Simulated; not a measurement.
# Cs3AlF6, PBE: a self-consistent calculation at fixed positions

Program: an electronic-structure code (development build), plane waves with its own PAW datasets. The cell matches entry 7713195 of the Crystallography Open Database, at 1.008 times its volume per atom.

## Input

Lengths are in Å, energies in eV and positions fractional. Keys for the starting density, mixing and convergence are left out.

```yaml
crystal:
  lattice:
    - [0.0, 4.673414, 4.673414]
    - [4.673414, 0.0, 4.673414]
    - [4.673414, 4.673414, 0.0]
  atoms:
    - { symbol: Cs, position: [0.75, 0.75, 0.75] }
    - { symbol: Cs, position: [0.25, 0.25, 0.25] }
    - { symbol: Cs, position: [0.0, 0.0, 0.0] }
    - { symbol: Al, position: [0.5, 0.5, 0.5] }
    - { symbol: F, position: [0.3067, 0.6933, 0.6933] }
    - { symbol: F, position: [0.6933, 0.3067, 0.6933] }
    - { symbol: F, position: [0.6933, 0.3067, 0.3067] }
    - { symbol: F, position: [0.3067, 0.6933, 0.3067] }
    - { symbol: F, position: [0.6933, 0.6933, 0.3067] }
    - { symbol: F, position: [0.3067, 0.3067, 0.6933] }
kpoints:
  mp_grid: { grid: [4, 4, 4], shift: [0.0, 0.0, 0.0] }
magnetization:
  spin_polarized: false
scf:
  occupations: { method: fermi_dirac }
  lower_state_search: "off"
hamiltonian:
  pseudopotentials: { kind: paw }
  xc: pbe
basis:
  ecutwfc: 420
```

## Result

- Free energy: -22414.5028 eV per cell, -2241.4503 eV per atom (its zero depends on the PAW datasets)
- Energy extrapolated to zero smearing: -22414.5028 eV per cell
- Valence electrons: 72
- k-points at the start of the run: 8
- Spin: not polarised

Electrons near each atom are the smooth valence density's integral over a sphere (radii in Å: Cs 1.40, Al 1.40, F 0.96). The spheres may overlap, only waves up to 11 Å⁻¹ are summed, and the values aren't ionic charges.

| Atom | Electrons |
|---|---|
| Cs 1 | 6.68 |
| Cs 2 | 6.68 |
| Cs 3 | 6.73 |
| Al 4 | 4.77 |
| F 5 | 6.75 |
| F 6 | 6.75 |
| F 7 | 6.75 |
| F 8 | 6.75 |
| F 9 | 6.75 |
| F 10 | 6.75 |

Long-wave Fourier components of the smooth valence density, as its integral over the cell times exp(-iG·r), in electrons:

| h k l | d, Å | Re | Im |
|---|---|---|---|
| 0 0 1 | 5.396 | -9.34 | 0.00 |
| 0 1 0 | 5.396 | -9.34 | 0.00 |
| 1 0 0 | 5.396 | -9.34 | 0.00 |
| 1 1 1 | 5.396 | -9.34 | 0.00 |
| 0 1 1 | 4.673 | 12.0 | 0.00 |
| 1 0 1 | 4.673 | 12.0 | 0.00 |
| 1 1 0 | 4.673 | 12.0 | 0.00 |
| 0 1 -1 | 3.305 | 5.33 | 0.00 |
| 1 0 -1 | 3.305 | 5.33 | 0.00 |
| 1 1 2 | 3.305 | 5.33 | 0.00 |
| 1 2 1 | 3.305 | 5.33 | 0.00 |
| 1 -1 0 | 3.305 | 5.33 | 0.00 |
| 2 1 1 | 3.305 | 5.33 | 0.00 |
| 0 1 2 | 2.818 | 4.29 | 0.00 |

This state isn't known to be the ground state.
